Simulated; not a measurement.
# Ca2Tl4Rh4, a composed functional: a self-consistent calculation at fixed positions

Program: an electronic-structure code (development build), plane waves with its own PAW datasets. The cell is a known structure type with other elements put in, at an estimated volume. It was generated, and needn't be a real material.

## Input

Lengths are in Å, energies in eV and positions fractional. Keys for the starting density, mixing and convergence are left out.

```yaml
crystal:
  lattice:
    - [0.0, 5.485922, 3.462543]
    - [0.0, -5.485922, 3.462543]
    - [6.296936, 0.0, -3.462543]
  atoms:
    - { symbol: Ca, position: [0.0, 0.0, 0.0] }
    - { symbol: Ca, position: [0.75, 0.25, 0.5] }
    - { symbol: Tl, position: [0.3245, 0.6755, 0.0] }
    - { symbol: Tl, position: [0.6755, 0.3245, 0.0] }
    - { symbol: Tl, position: [0.4255, 0.5745, 0.5] }
    - { symbol: Tl, position: [0.0745, 0.9255, 0.5] }
    - { symbol: Rh, position: [0.3707, 0.3707, 0.7414] }
    - { symbol: Rh, position: [0.6293, 0.6293, 0.2586] }
    - { symbol: Rh, position: [0.3793, 0.8793, 0.7586] }
    - { symbol: Rh, position: [0.1207, 0.6207, 0.2414] }
kpoints:
  mp_grid: { grid: [2, 2, 2], shift: [0, 0, 0] }
magnetization:
  spin_polarized: false
scf:
  occupations: { method: gaussian, width: 0.124 }
hamiltonian:
  pseudopotentials: { kind: paw }
  xc:
    exchange: pbe
    correlation: pbe
    exx: { coeff: 0.342, omega: 0.216 }
basis:
  ecutwfc: 420
```

## Result

The hybrid ran on the mesh above. Its free energy and density were then corrected to a 4×4×3 mesh, by adding the change that a PBE run showed between the two meshes.

- Free energy: -75052.7484 eV per cell, -7505.2748 eV per atom (its zero depends on the PAW datasets)
- Valence electrons: 140
- k-points at the start of the run: 5
- Spin: not polarised

Electrons near each atom are the smooth valence density's integral over a sphere (radii in Å: Ca 1.40, Tl 1.40, Rh 1.40). The spheres may overlap, only waves up to 11 Å⁻¹ are summed, and the values aren't ionic charges.

| Atom | Electrons |
|---|---|
| Ca 1 | 8.19 |
| Ca 2 | 8.19 |
| Tl 3 | 11.74 |
| Tl 4 | 11.73 |
| Tl 5 | 11.74 |
| Tl 6 | 11.73 |
| Rh 7 | 16.61 |
| Rh 8 | 16.61 |
| Rh 9 | 16.61 |
| Rh 10 | 16.61 |

Long-wave Fourier components of the smooth valence density, as its integral over the cell times exp(-iG·r), in electrons:

| h k l | d, Å | Re | Im |
|---|---|---|---|
| 0 1 0 | 5.310 | -21.8 | 21.8 |
| 0 1 -1 | 5.310 | -21.8 | -21.8 |
| 1 0 0 | 5.310 | -21.8 | -21.8 |
| 1 0 -1 | 5.310 | -21.8 | 21.8 |
| 1 -1 1 | 4.136 | -10.8 | 0.00 |
| 1 -1 -1 | 4.136 | -10.8 | 0.00 |
| 0 1 1 | 3.412 | 17.3 | 17.3 |
| 0 1 -2 | 3.412 | 17.3 | -17.3 |
| 1 0 1 | 3.412 | 17.3 | -17.3 |
| 1 0 -2 | 3.412 | 17.3 | 17.3 |
| 0 0 2 | 3.148 | -3.89 | 0.00 |
| 1 -2 0 | 3.132 | 4.51 | -4.51 |
| 1 -2 1 | 3.132 | 4.51 | 4.51 |
| 2 -1 0 | 3.132 | 4.51 | -4.51 |

This state isn't known to be the ground state.
